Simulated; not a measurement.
# Se2Cl8Sm4, a composed functional: a self-consistent calculation at fixed positions

Program: an electronic-structure code (development build), plane waves with its own PAW datasets. The cell is a known structure type with other elements put in, at an estimated volume. It was generated, and needn't be a real material.

## Input

Lengths are in Å, energies in eV and positions fractional. Keys for the starting density, mixing and convergence are left out.

```yaml
crystal:
  lattice:
    - [0.0, 6.545135, 0.0]
    - [7.778252, -3.272567, 0.0]
    - [1.007375, 0.0, -7.116492]
  atoms:
    - { symbol: Se, position: [0.9336, 0.0, 0.75] }
    - { symbol: Se, position: [0.0664, 0.0, 0.25] }
    - { symbol: Cl, position: [0.30485, 0.8225, 0.9248] }
    - { symbol: Cl, position: [0.48235, 0.1775, 0.5752] }
    - { symbol: Cl, position: [0.69515, 0.1775, 0.0752] }
    - { symbol: Cl, position: [0.51765, 0.8225, 0.4248] }
    - { symbol: Cl, position: [0.13941, 0.44102, 0.6807] }
    - { symbol: Cl, position: [0.69839, 0.55898, 0.8193] }
    - { symbol: Cl, position: [0.86059, 0.55898, 0.3193] }
    - { symbol: Cl, position: [0.30161, 0.44102, 0.1807] }
    - { symbol: Sm, position: [0.31489, 0.21498, 0.92196] }
    - { symbol: Sm, position: [0.09991, 0.78502, 0.57804] }
    - { symbol: Sm, position: [0.68511, 0.78502, 0.07804] }
    - { symbol: Sm, position: [0.90009, 0.21498, 0.42196] }
kpoints:
  mp_grid: { grid: [3, 3, 3], shift: [0.0, 0.5, 0.5] }
magnetization:
  spin_polarized: false
scf:
  occupations: { method: gaussian, width: 0.0882 }
  lower_state_search: standard
hamiltonian:
  pseudopotentials: { kind: paw }
  xc: { exchange: r2scan, correlation: pbe }
basis:
  ecutwfc: 500
```

## Result

- Free energy: -52666.2237 eV per cell, -3761.8731 eV per atom (its zero depends on the PAW datasets)
- Energy extrapolated to zero smearing: -52666.1541 eV per cell
- Valence electrons: 152
- k-points at the start of the run: 10
- Spin: not polarised

Electrons near each atom are the smooth valence density's integral over a sphere (radii in Å: Se 1.40, Cl 1.28, Sm 1.40). The spheres may overlap, only waves up to 11 Å⁻¹ are summed, and the values aren't ionic charges.

| Atom | Electrons |
|---|---|
| Se 1 | 15.21 |
| Se 2 | 15.21 |
| Cl 3 | 6.27 |
| Cl 4 | 6.27 |
| Cl 5 | 6.27 |
| Cl 6 | 6.27 |
| Cl 7 | 6.26 |
| Cl 8 | 6.26 |
| Cl 9 | 6.26 |
| Cl 10 | 6.26 |
| Sm 11 | 13.49 |
| Sm 12 | 13.49 |
| Sm 13 | 13.49 |
| Sm 14 | 13.49 |

Long-wave Fourier components of the smooth valence density, as its integral over the cell times exp(-iG·r), in electrons:

| h k l | d, Å | Re | Im |
|---|---|---|---|
| 0 1 0 | 7.702 | 29.7 | 0.00 |
| 1 0 0 | 6.024 | 25.1 | 0.00 |
| 1 -1 0 | 6.024 | 25.1 | 0.00 |
| 1 0 1 | 4.727 | -14.0 | 0.00 |
| 1 -1 -1 | 4.727 | 14.0 | 0.00 |
| 1 -1 1 | 4.478 | 31.1 | 0.00 |
| 1 0 -1 | 4.478 | -31.1 | 0.00 |
| 1 1 0 | 4.040 | 11.1 | 0.00 |
| 1 -2 0 | 4.040 | 11.1 | 0.00 |
| 0 2 0 | 3.851 | -10.2 | 0.00 |
| 1 -2 -1 | 3.692 | 32.5 | 0.00 |
| 1 1 1 | 3.692 | -32.5 | 0.00 |
| 0 0 2 | 3.558 | -3.21 | 0.00 |
| 0 1 2 | 3.418 | 9.40 | 0.00 |

This state isn't known to be the ground state.
